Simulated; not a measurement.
# Ba5Cd2Sb4O2, r2SCAN: a self-consistent calculation at fixed positions

Program: an electronic-structure code (development build), plane waves with its own PAW datasets. The cell is strained, with displaced atoms. It was generated, and needn't be a real material.

## Input

Lengths are in Å, energies in eV and positions fractional. Keys for the starting density, mixing and convergence are left out.

```yaml
crystal:
  lattice:
    - [0.088554, 4.789483, 0.076909]
    - [8.871262, -2.239778, -0.140213]
    - [-0.206163, 2.247829, -9.090394]
  atoms:
    - { symbol: Ba, position: [0.014874, 0.350176, 0.29562] }
    - { symbol: Ba, position: [0.985623, 0.65022, 0.706518] }
    - { symbol: Ba, position: [0.295158, 0.943225, 0.353373] }
    - { symbol: Ba, position: [0.695924, 0.059117, 0.647302] }
    - { symbol: Ba, position: [0.011178, 0.000352, 0.992331] }
    - { symbol: Cd, position: [0.262214, 0.405139, 0.877326] }
    - { symbol: Cd, position: [0.732183, 0.598722, 0.123704] }
    - { symbol: Sb, position: [0.362367, 0.71964, 0.991589] }
    - { symbol: Sb, position: [0.626913, 0.279216, 0.014822] }
    - { symbol: Sb, position: [0.385185, 0.351367, 0.568173] }
    - { symbol: Sb, position: [0.600784, 0.646436, 0.431792] }
    - { symbol: O, position: [0.131825, 0.945966, 0.690465] }
    - { symbol: O, position: [0.86937, 0.051983, 0.307335] }
kpoints:
  mp_grid: { grid: [4, 2, 2], shift: [0.5, 0.5, 0.0] }
magnetization:
  spin_polarized: false
scf:
  occupations: { method: fermi_dirac }
  lower_state_search: "off"
hamiltonian:
  pseudopotentials: { kind: paw }
  xc: r2scan
basis:
  ecutwfc: 500
```

## Result

- Free energy: -73506.7978 eV per cell, -5654.3691 eV per atom (its zero depends on the PAW datasets)
- Energy extrapolated to zero smearing: -73506.7958 eV per cell
- Valence electrons: 162
- k-points at the start of the run: 8
- Spin: not polarised

Electrons near each atom are the smooth valence density's integral over a sphere (radii in Å: Ba 1.40, Cd 1.40, Sb 1.40, O 0.95). The spheres may overlap, only waves up to 11 Å⁻¹ are summed, and the values aren't ionic charges.

| Atom | Electrons |
|---|---|
| Ba 1 | 7.38 |
| Ba 2 | 7.38 |
| Ba 3 | 7.37 |
| Ba 4 | 7.37 |
| Ba 5 | 7.37 |
| Cd 6 | 18.74 |
| Cd 7 | 18.75 |
| Sb 8 | 13.23 |
| Sb 9 | 13.22 |
| Sb 10 | 13.18 |
| Sb 11 | 13.18 |
| O 12 | 5.60 |
| O 13 | 5.59 |

Long-wave Fourier components of the smooth valence density, as its integral over the cell times exp(-iG·r), in electrons:

| h k l | d, Å | Re | Im |
|---|---|---|---|
| 0 0 1 | 9.128 | 18.8 | -0.23 |
| 0 1 0 | 8.911 | -27.4 | 0.18 |
| 0 1 -1 | 6.425 | -24.5 | 0.05 |
| 0 1 1 | 6.328 | -3.85 | 0.71 |
| 0 0 2 | 4.564 | 23.7 | -0.32 |
| 1 0 0 | 4.556 | -15.5 | -1.96 |
| 1 0 1 | 4.480 | 28.4 | 0.84 |
| 1 -1 0 | 4.472 | 26.5 | 0.35 |
| 0 2 0 | 4.455 | 2.66 | -0.55 |
| 1 -1 1 | 4.416 | -13.5 | -1.20 |
| 0 1 -2 | 4.087 | -17.7 | -0.35 |
| 0 1 2 | 4.037 | -8.24 | 0.11 |
| 0 2 -1 | 4.028 | 11.5 | -1.12 |
| 0 2 1 | 3.980 | -28.6 | 0.48 |

This state isn't known to be the ground state.
